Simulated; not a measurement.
# F6Rb2Th, LDA: a self-consistent calculation at fixed positions

Program: an electronic-structure code (development build), plane waves with its own PAW datasets. The cell is strained, with displaced atoms. It was generated, and needn't be a real material.

## Input

Lengths are in Å, energies in eV and positions fractional. Keys for the starting density, mixing and convergence are left out.

```yaml
crystal:
  lattice:
    - [3.425057, 5.96512, -0.016774]
    - [-3.514956, 6.017023, 0.11743]
    - [-0.075037, 0.032493, 3.893296]
  atoms:
    - { symbol: F, position: [0.223372, 0.783869, 0.504747] }
    - { symbol: F, position: [0.789369, 0.003572, 0.466163] }
    - { symbol: F, position: [0.991431, 0.235919, 0.523872] }
    - { symbol: Rb, position: [0.347792, 0.325242, 0.510958] }
    - { symbol: Rb, position: [0.652208, 0.662513, 0.519083] }
    - { symbol: F, position: [0.63359, 0.372344, 0.011142] }
    - { symbol: F, position: [0.372644, 0.004842, 0.979903] }
    - { symbol: F, position: [0.010525, 0.647067, 0.001439] }
    - { symbol: Th, position: [0.985584, 0.013342, 0.013761] }
kpoints:
  mp_grid: { grid: [3, 3, 5], shift: [0.0, 0.5, 0.5] }
magnetization:
  spin_polarized: false
scf:
  occupations: { method: fermi_dirac, width: 0.0102 }
  lower_state_search: "off"
hamiltonian:
  pseudopotentials: { kind: paw }
  xc: lda
basis:
  ecutwfc: 420
```

## Result

- Free energy: -23991.1488 eV per cell, -2665.6832 eV per atom (its zero depends on the PAW datasets)
- Energy extrapolated to zero smearing: -23991.1488 eV per cell
- Valence electrons: 72
- k-points at the start of the run: 23
- Spin: not polarised

Electrons near each atom are the smooth valence density's integral over a sphere (radii in Å: F 0.96, Rb 1.40, Th 1.40). The spheres may overlap, only waves up to 11 Å⁻¹ are summed, and the values aren't ionic charges.

| Atom | Electrons |
|---|---|
| F 1 | 6.67 |
| F 2 | 6.71 |
| F 3 | 6.68 |
| Rb 4 | 7.46 |
| Rb 5 | 7.47 |
| F 6 | 6.65 |
| F 7 | 6.63 |
| F 8 | 6.63 |
| Th 9 | 8.35 |

Long-wave Fourier components of the smooth valence density, as its integral over the cell times exp(-iG·r), in electrons:

| h k l | d, Å | Re | Im |
|---|---|---|---|
| 0 1 0 | 6.040 | 8.08 | -0.88 |
| 1 1 0 | 5.990 | 9.85 | 0.00 |
| 1 0 0 | 5.965 | 7.09 | 0.67 |
| 0 0 1 | 3.891 | -5.08 | 0.63 |
| 1 2 0 | 3.483 | 1.59 | -3.44 |
| 1 -1 0 | 3.468 | 2.40 | -4.99 |
| 2 1 0 | 3.439 | 4.63 | 7.84 |
| 0 1 1 | 3.335 | 0.24 | -0.64 |
| 1 0 -1 | 3.297 | -2.26 | 0.73 |
| 1 1 1 | 3.287 | 1.70 | -0.41 |
| 1 1 -1 | 3.239 | -4.05 | 2.94 |
| 1 0 1 | 3.222 | 1.50 | -0.43 |
| 0 1 -1 | 3.211 | -0.51 | 1.16 |
| 0 2 0 | 3.020 | -1.70 | -0.07 |

This state isn't known to be the ground state.
